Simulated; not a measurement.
# Cr4O6, r2SCAN: a self-consistent calculation at fixed positions

Program: an electronic-structure code (development build), plane waves with its own PAW datasets. The cell is strained, with displaced atoms. It was generated, and needn't be a real material.

## Input

Lengths are in Å, energies in eV and positions fractional. Keys for the starting density, mixing and convergence are left out.

```yaml
crystal:
  lattice:
    - [5.4035869, 0.02703945, -0.04652617]
    - [3.12151555, 4.47384977, -0.07787448]
    - [3.07194973, 1.59293145, 4.04291613]
  atoms:
    - { symbol: Cr, position: [0.09164878, 0.10140041, 0.09846265] }
    - { symbol: Cr, position: [0.41754515, 0.40003148, 0.38740585] }
    - { symbol: Cr, position: [0.90347501, 0.90551739, 0.90320893] }
    - { symbol: Cr, position: [0.58685038, 0.58863314, 0.61232881] }
    - { symbol: O, position: [0.70392841, 0.7954628, 0.24329348] }
    - { symbol: O, position: [0.24106487, 0.7109368, 0.80735793] }
    - { symbol: O, position: [0.8178561, 0.26106143, 0.67280261] }
    - { symbol: O, position: [0.27894908, 0.21448666, 0.75436072] }
    - { symbol: O, position: [0.74698426, 0.30836637, 0.20556051] }
    - { symbol: O, position: [0.19864332, 0.73816585, 0.29896201] }
kpoints:
  mp_grid: { grid: [5, 4, 5], shift: [0.5, 0.0, 0.0] }
magnetization:
  spin_polarized: false
scf:
  occupations: { method: fermi_dirac }
  lower_state_search: "off"
hamiltonian:
  pseudopotentials: { kind: paw }
  xc: r2scan
basis:
  ecutwfc: 500
```

## Result

- Free energy: -16917.7470 eV per cell, -1691.7747 eV per atom (its zero depends on the PAW datasets)
- Energy extrapolated to zero smearing: -16917.6394 eV per cell
- Valence electrons: 92
- k-points at the start of the run: 51
- Spin: not polarised

Electrons near each atom are the smooth valence density's integral over a sphere (radii in Å: Cr 1.40, O 0.95). The spheres may overlap, only waves up to 11 Å⁻¹ are summed, and the values aren't ionic charges.

| Atom | Electrons |
|---|---|
| Cr 1 | 18.51 |
| Cr 2 | 18.93 |
| Cr 3 | 18.75 |
| Cr 4 | 18.47 |
| O 5 | 6.44 |
| O 6 | 6.68 |
| O 7 | 6.44 |
| O 8 | 6.47 |
| O 9 | 6.81 |
| O 10 | 6.39 |

Long-wave Fourier components of the smooth valence density, as its integral over the cell times exp(-iG·r), in electrons:

| h k l | d, Å | Re | Im |
|---|---|---|---|
| 1 1 1 | 4.556 | 0.56 | 0.22 |
| 0 1 0 | 4.175 | -1.54 | -0.91 |
| 1 0 0 | 4.110 | 0.86 | 0.22 |
| 0 0 1 | 4.087 | 0.87 | -0.58 |
| 1 1 0 | 3.702 | 25.1 | -0.72 |
| 1 0 1 | 3.639 | 23.4 | 0.18 |
| 0 1 1 | 3.625 | 21.8 | 1.61 |
| 1 2 1 | 2.716 | -34.0 | 1.01 |
| 2 1 1 | 2.686 | -32.4 | -0.92 |
| 1 1 2 | 2.643 | -34.2 | 0.00 |
| 0 1 -1 | 2.513 | 25.1 | 1.06 |
| 1 -1 0 | 2.499 | 25.2 | 0.08 |
| 1 0 -1 | 2.480 | 23.4 | -1.61 |
| 2 2 1 | 2.341 | 0.94 | 1.10 |

This state isn't known to be the ground state.
